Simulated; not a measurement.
# C10Zn2H2, PBE: a self-consistent calculation at fixed positions

Program: an electronic-structure code (development build), plane waves with its own PAW datasets. The cell is a slab in vacuum. It was generated, and needn't be a real material.

## Input

Lengths are in Å, energies in eV and positions fractional. Keys for the starting density, mixing and convergence are left out.

```yaml
crystal:
  lattice:
    - [3.214243, 0.0, 0.0]
    - [0.005725, -3.23651, 0.0]
    - [0.0, 0.0, 21.421357]
  atoms:
    - { symbol: C, position: [0.973386, 0.515113, 0.227193] }
    - { symbol: C, position: [0.974507, 0.530864, 0.49121] }
    - { symbol: C, position: [0.433288, 0.91566, 0.227732] }
    - { symbol: C, position: [0.383095, 0.06835, 0.502822] }
    - { symbol: C, position: [0.969198, 0.461043, 0.102313] }
    - { symbol: C, position: [0.953061, 0.50191, 0.380324] }
    - { symbol: C, position: [0.441491, 0.009442, 0.105091] }
    - { symbol: C, position: [0.430847, 0.087336, 0.378691] }
    - { symbol: C, position: [0.034517, 0.025293, 0.035459] }
    - { symbol: C, position: [0.058339, 0.081984, 0.302542] }
    - { symbol: Zn, position: [0.434783, 0.559998, 0.032699] }
    - { symbol: Zn, position: [0.444354, 0.505584, 0.300353] }
    - { symbol: H, position: [0.928279, 0.019674, 0.177484] }
    - { symbol: H, position: [0.923555, 0.977371, 0.431976] }
kpoints:
  mp_grid: { grid: [6, 6, 1], shift: [0.0, 0.5, 0.0] }
magnetization:
  spin_polarized: false
scf:
  occupations: { method: fermi_dirac }
  lower_state_search: "off"
hamiltonian:
  pseudopotentials: { kind: paw }
  xc: pbe
basis:
  ecutwfc: 420
```

## Result

- Free energy: -9133.3799 eV per cell, -652.3843 eV per atom (its zero depends on the PAW datasets)
- Energy extrapolated to zero smearing: -9133.2800 eV per cell
- Valence electrons: 66
- k-points at the start of the run: 18
- Spin: not polarised

Electrons near each atom are the smooth valence density's integral over a sphere (radii in Å: C 1.06, Zn 1.40, H 0.66). The spheres may overlap, only waves up to 11 Å⁻¹ are summed, and the values aren't ionic charges.

| Atom | Electrons |
|---|---|
| C 1 | 3.30 |
| C 2 | 3.06 |
| C 3 | 3.34 |
| C 4 | 3.01 |
| C 5 | 3.29 |
| C 6 | 3.26 |
| C 7 | 3.28 |
| C 8 | 3.28 |
| C 9 | 3.48 |
| C 10 | 3.56 |
| Zn 11 | 11.73 |
| Zn 12 | 12.21 |
| H 13 | 0.43 |
| H 14 | 0.43 |

Long-wave Fourier components of the smooth valence density, as its integral over the cell times exp(-iG·r), in electrons:

| h k l | d, Å | Re | Im |
|---|---|---|---|
| 0 0 1 | 21.421 | 3.79 | -37.8 |
| 0 0 2 | 10.711 | 4.45 | 1.24 |
| 0 0 3 | 7.141 | 14.6 | -6.86 |
| 0 0 4 | 5.355 | 12.6 | -20.4 |
| 0 0 5 | 4.284 | -8.37 | -11.6 |
| 0 0 6 | 3.570 | 4.69 | -4.94 |
| 0 1 0 | 3.236 | -11.8 | 1.00 |
| 1 0 0 | 3.214 | -9.51 | -9.66 |
| 0 1 1 | 3.200 | -3.41 | 11.1 |
| 0 1 -1 | 3.200 | -3.23 | -3.37 |
| 1 0 1 | 3.179 | -9.38 | 3.82 |
| 1 0 -1 | 3.179 | 0.69 | -7.57 |
| 0 1 2 | 3.098 | 2.45 | -0.85 |
| 0 1 -2 | 3.098 | -2.12 | 3.53 |

This state isn't known to be the ground state.
